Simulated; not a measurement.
# Ta2O7K2Sr, a composed functional: a self-consistent calculation at fixed positions

Program: an electronic-structure code (development build), plane waves with its own PAW datasets. The cell is disordered. It was generated, and needn't be a real material.

## Input

Lengths are in Å, energies in eV and positions fractional. Keys for the starting density, mixing and convergence are left out.

```yaml
crystal:
  lattice:
    - [5.19396, 1.20869, -0.647242]
    - [-0.431411, 5.391771, 0.025751]
    - [0.342401, -0.55288, 6.275193]
  atoms:
    - { symbol: Ta, position: [0.104577, 0.509022, 0.30802] }
    - { symbol: Ta, position: [0.695248, 0.295795, 0.083316] }
    - { symbol: O, position: [0.582427, 0.157883, 0.740422] }
    - { symbol: O, position: [0.518554, 0.395449, 0.401935] }
    - { symbol: O, position: [0.789585, 0.465909, 0.511412] }
    - { symbol: O, position: [0.68108, 0.651193, 0.312691] }
    - { symbol: O, position: [0.946429, 0.726448, 0.892158] }
    - { symbol: O, position: [0.735817, 0.002678, 0.427663] }
    - { symbol: O, position: [0.453096, 0.956592, 0.566796] }
    - { symbol: K, position: [0.317921, 0.959018, 0.179681] }
    - { symbol: K, position: [0.045353, 0.136919, 0.716014] }
    - { symbol: Sr, position: [0.383511, 0.592972, 0.743659] }
kpoints:
  mp_grid: { grid: [4, 4, 3], shift: [0.5, 0.5, 0.0] }
magnetization:
  spin_polarized: false
scf:
  occupations: { method: fermi_dirac, width: 0.0587 }
  lower_state_search: "off"
hamiltonian:
  pseudopotentials: { kind: paw }
  xc:
    exchange: { pbe: { weight: 1.0, kappa: 0.484, mu: 0.1516 } }
    correlation: { pbe: { weight: 1.0, beta: 0.0571 } }
basis:
  ecutwfc: 420
```

## Result

- Free energy: -30114.2485 eV per cell, -2509.5207 eV per atom (its zero depends on the PAW datasets)
- Energy extrapolated to zero smearing: -30114.1952 eV per cell
- Valence electrons: 96
- k-points at the start of the run: 24
- Spin: not polarised

Electrons near each atom are the smooth valence density's integral over a sphere (radii in Å: Ta 1.40, O 0.95, K 1.40, Sr 1.40). The spheres may overlap, only waves up to 11 Å⁻¹ are summed, and the values aren't ionic charges.

| Atom | Electrons |
|---|---|
| Ta 1 | 10.95 |
| Ta 2 | 10.91 |
| O 3 | 5.51 |
| O 4 | 5.58 |
| O 5 | 5.50 |
| O 6 | 5.48 |
| O 7 | 5.36 |
| O 8 | 5.31 |
| O 9 | 5.44 |
| K 10 | 8.02 |
| K 11 | 8.02 |
| Sr 12 | 8.22 |

Long-wave Fourier components of the smooth valence density, as the integral over the cell of the density times exp(-iG·r), in electrons:

| h k l | d, Å | Re | Im |
|---|---|---|---|
| 0 0 1 | 6.267 | -11.6 | -5.83 |
| 0 1 0 | 5.335 | -7.39 | -6.35 |
| 1 0 0 | 5.299 | -8.41 | 9.08 |
| 0 1 -1 | 4.223 | 0.89 | -10.0 |
| 1 0 -1 | 4.206 | 2.15 | -2.55 |
| 1 1 0 | 4.054 | 4.02 | 0.39 |
| 0 1 1 | 3.920 | 3.51 | 8.49 |
| 1 0 1 | 3.904 | 8.67 | -1.63 |
| 1 1 -1 | 3.598 | 9.94 | -4.29 |
| 1 -1 0 | 3.521 | -12.3 | -6.91 |
| 1 1 1 | 3.239 | 4.27 | 8.94 |
| 0 0 2 | 3.134 | -9.72 | 2.68 |
| 1 -1 -1 | 3.070 | 2.86 | -13.0 |
| 1 -1 1 | 3.069 | -6.53 | -2.50 |

This state isn't known to be the ground state.
